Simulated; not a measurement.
# SF, PBEsol: a self-consistent calculation at fixed positions

Program: an electronic-structure code (development build), plane waves with its own PAW datasets. The cell is a known structure type with other elements put in, at an estimated volume. It was generated, and needn't be a real material.

## Input

Lengths are in Å, energies in eV and positions fractional. Keys for the starting density, mixing and convergence are left out.

```yaml
crystal:
  lattice:
    - [0.0, 2.406161, 2.406161]
    - [2.406161, 0.0, 2.406161]
    - [2.406161, 2.406161, 0.0]
  atoms:
    - { symbol: S, position: [0.5, 0.5, 0.5] }
    - { symbol: F, position: [0.0, 0.0, 0.0] }
kpoints:
  mp_grid: { grid: [6, 6, 6], shift: [0.0, 0.0, 0.0] }
magnetization:
  spin_polarized: false
scf:
  occupations: { method: gaussian, width: 0.0136 }
  lower_state_search: "off"
hamiltonian:
  pseudopotentials: { kind: paw }
  xc: pbesol
basis:
  ecutwfc: 420
```

## Result

- Free energy: -1680.9855 eV per cell, -840.4928 eV per atom (its zero depends on the PAW datasets)
- Energy extrapolated to zero smearing: -1680.9848 eV per cell
- Valence electrons: 13
- k-points at the start of the run: 16
- Spin: not polarised

Electrons near each atom are the smooth valence density's integral over a sphere (radii in Å: S 1.32, F 0.96). The spheres may overlap, only waves up to 11 Å⁻¹ are summed, and the values aren't ionic charges.

| Atom | Electrons |
|---|---|
| S 1 | 4.74 |
| F 2 | 6.50 |

Long-wave Fourier components of the smooth valence density, as its integral over the cell times exp(-iG·r), in electrons:

| h k l | d, Å | Re | Im |
|---|---|---|---|
| 0 0 1 | 2.778 | 3.00 | 0.00 |
| 0 1 0 | 2.778 | 3.00 | 0.00 |
| 1 0 0 | 2.778 | 3.00 | 0.00 |
| 1 1 1 | 2.778 | 3.00 | 0.00 |
| 0 1 1 | 2.406 | 6.14 | 0.00 |
| 1 0 1 | 2.406 | 6.14 | 0.00 |
| 1 1 0 | 2.406 | 6.14 | 0.00 |
| 0 1 -1 | 1.701 | 3.48 | 0.00 |
| 1 0 -1 | 1.701 | 3.48 | 0.00 |
| 1 1 2 | 1.701 | 3.48 | 0.00 |
| 1 2 1 | 1.701 | 3.48 | 0.00 |
| 1 -1 0 | 1.701 | 3.48 | 0.00 |
| 2 1 1 | 1.701 | 3.48 | 0.00 |
| 0 1 2 | 1.451 | 2.46 | 0.00 |

This state isn't known to be the ground state.
